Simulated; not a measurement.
# TaNaO3H, r2SCAN: a self-consistent calculation at fixed positions

Program: an electronic-structure code (development build), plane waves with its own PAW datasets. The cell is a crystal's, with a point defect. It was generated, and needn't be a real material.

## Input

Lengths are in Å, energies in eV and positions fractional. Keys for the starting density, mixing and convergence are left out.

```yaml
crystal:
  lattice:
    - [4.056916, 0.053481, 0.036727]
    - [0.053481, 4.105226, 0.01383]
    - [0.036727, 0.01383, 4.150467]
  atoms:
    - { symbol: Ta, position: [0.497679, 0.495506, 0.485866] }
    - { symbol: Na, position: [0.985862, 0.004559, 0.002018] }
    - { symbol: O, position: [0.500734, 0.492688, 0.976718] }
    - { symbol: O, position: [0.968626, 0.500742, 0.497933] }
    - { symbol: O, position: [0.508533, 0.028532, 0.494541] }
    - { symbol: H, position: [0.500472, 0.03895, 0.807834] }
kpoints:
  mp_grid: { grid: [5, 5, 4], shift: [0.0, 0.5, 0.5] }
magnetization:
  spin_polarized: false
scf:
  occupations: { method: fermi_dirac }
  lower_state_search: "off"
hamiltonian:
  pseudopotentials: { kind: paw }
  xc: r2scan
basis:
  ecutwfc: 500
```

## Result

- Free energy: -13157.5437 eV per cell, -2192.9239 eV per atom (its zero depends on the PAW datasets)
- Energy extrapolated to zero smearing: -13157.5118 eV per cell
- Valence electrons: 41
- k-points at the start of the run: 50
- Spin: not polarised

Electrons near each atom are the smooth valence density's integral over a sphere (radii in Å: Ta 1.40, Na 1.40, O 0.95, H 0.66). The spheres may overlap, only waves up to 11 Å⁻¹ are summed, and the values aren't ionic charges.

| Atom | Electrons |
|---|---|
| Ta 1 | 11.66 |
| Na 2 | 8.22 |
| O 3 | 5.71 |
| O 4 | 5.77 |
| O 5 | 5.79 |
| H 6 | 0.60 |

Long-wave Fourier components of the smooth valence density, as the integral over the cell of the density times exp(-iG·r), in electrons:

| h k l | d, Å | Re | Im |
|---|---|---|---|
| 0 0 1 | 4.150 | -6.11 | 0.32 |
| 0 1 0 | 4.104 | -5.87 | -1.78 |
| 1 0 0 | 4.055 | -7.03 | 1.89 |
| 0 1 1 | 2.927 | 8.79 | 0.73 |
| 1 0 1 | 2.926 | 8.18 | -1.04 |
| 1 1 0 | 2.923 | 8.03 | 1.14 |
| 0 1 -1 | 2.909 | 8.56 | 0.33 |
| 1 0 -1 | 2.875 | 8.04 | 0.16 |
| 1 -1 0 | 2.848 | 7.76 | -1.12 |
| 1 1 1 | 2.409 | 12.0 | 0.04 |
| 1 1 -1 | 2.370 | 12.1 | 0.37 |
| 1 -1 1 | 2.357 | 12.1 | 1.63 |
| 1 -1 -1 | 2.339 | 11.8 | 1.93 |
| 0 0 2 | 2.075 | 18.4 | 2.00 |

This state isn't known to be the ground state.
